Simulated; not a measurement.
# Si4Ir4Eu2, PBE: a self-consistent calculation at fixed positions

Program: an electronic-structure code (development build), plane waves with its own PAW datasets. The cell is a known structure type with other elements put in, then strained and with its atoms displaced. It was generated, and needn't be a real material.

## Input

Lengths are in Å, energies in eV and positions fractional. Keys for the starting density, mixing and convergence are left out.

```yaml
crystal:
  lattice:
    - [0.1726, 5.035951, 3.219612]
    - [0.004529, -5.062905, 3.261485]
    - [5.546233, 0.109466, -3.083389]
  atoms:
    - { symbol: Si, position: [0.690987, 0.815136, 0.233005] }
    - { symbol: Si, position: [0.030721, 0.43911, 0.250943] }
    - { symbol: Si, position: [0.294176, 0.211375, 0.758584] }
    - { symbol: Si, position: [0.975253, 0.556165, 0.77022] }
    - { symbol: Ir, position: [0.738256, 0.479488, 0.981645] }
    - { symbol: Ir, position: [0.981055, 0.767967, 0.50436] }
    - { symbol: Ir, position: [0.270076, 0.522188, 0.020741] }
    - { symbol: Ir, position: [0.988802, 0.23439, 0.48582] }
    - { symbol: Eu, position: [0.399773, 0.125282, 0.259493] }
    - { symbol: Eu, position: [0.644224, 0.86356, 0.73876] }
kpoints:
  mp_grid: { grid: [4, 4, 3], shift: [0.0, 0.0, 0.5] }
magnetization:
  spin_polarized: false
scf:
  occupations: { method: fermi_dirac }
  lower_state_search: "off"
hamiltonian:
  pseudopotentials: { kind: paw }
  xc: pbe
basis:
  ecutwfc: 420
```

## Result

- Free energy: -67810.7462 eV per cell, -6781.0746 eV per atom (its zero depends on the PAW datasets)
- Energy extrapolated to zero smearing: -67809.8335 eV per cell
- Valence electrons: 118
- k-points at the start of the run: 26
- Spin: not polarised

Electrons near each atom are the smooth valence density's integral over a sphere (radii in Å: Si 1.40, Ir 1.40, Eu 1.40). The spheres may overlap, only waves up to 11 Å⁻¹ are summed, and the values aren't ionic charges.

| Atom | Electrons |
|---|---|
| Si 1 | 4.54 |
| Si 2 | 4.40 |
| Si 3 | 4.40 |
| Si 4 | 4.52 |
| Ir 5 | 16.49 |
| Ir 6 | 16.36 |
| Ir 7 | 16.62 |
| Ir 8 | 16.59 |
| Eu 9 | 14.70 |
| Eu 10 | 14.72 |

Long-wave Fourier components of the smooth valence density, as its integral over the cell times exp(-iG·r), in electrons:

| h k l | d, Å | Re | Im |
|---|---|---|---|
| 0 0 1 | 5.626 | -1.18 | -1.12 |
| 1 -1 0 | 5.047 | 2.80 | 0.97 |
| 1 0 0 | 5.016 | 9.25 | 5.23 |
| 0 1 0 | 4.978 | -9.56 | 0.55 |
| 0 1 -1 | 4.868 | -13.7 | 1.17 |
| 1 0 -1 | 4.768 | -10.9 | -4.59 |
| 1 -1 1 | 3.822 | -18.1 | 3.80 |
| 1 -1 -1 | 3.695 | 10.0 | -4.57 |
| 1 1 -1 | 3.237 | 2.25 | -0.08 |
| 1 0 1 | 3.183 | -36.6 | -0.57 |
| 0 1 1 | 3.136 | -37.7 | -0.53 |
| 0 1 -2 | 3.054 | -34.4 | -0.04 |
| 1 0 -2 | 2.996 | 32.8 | -1.44 |
| 2 -1 0 | 2.915 | 6.62 | 3.49 |

This state isn't known to be the ground state.
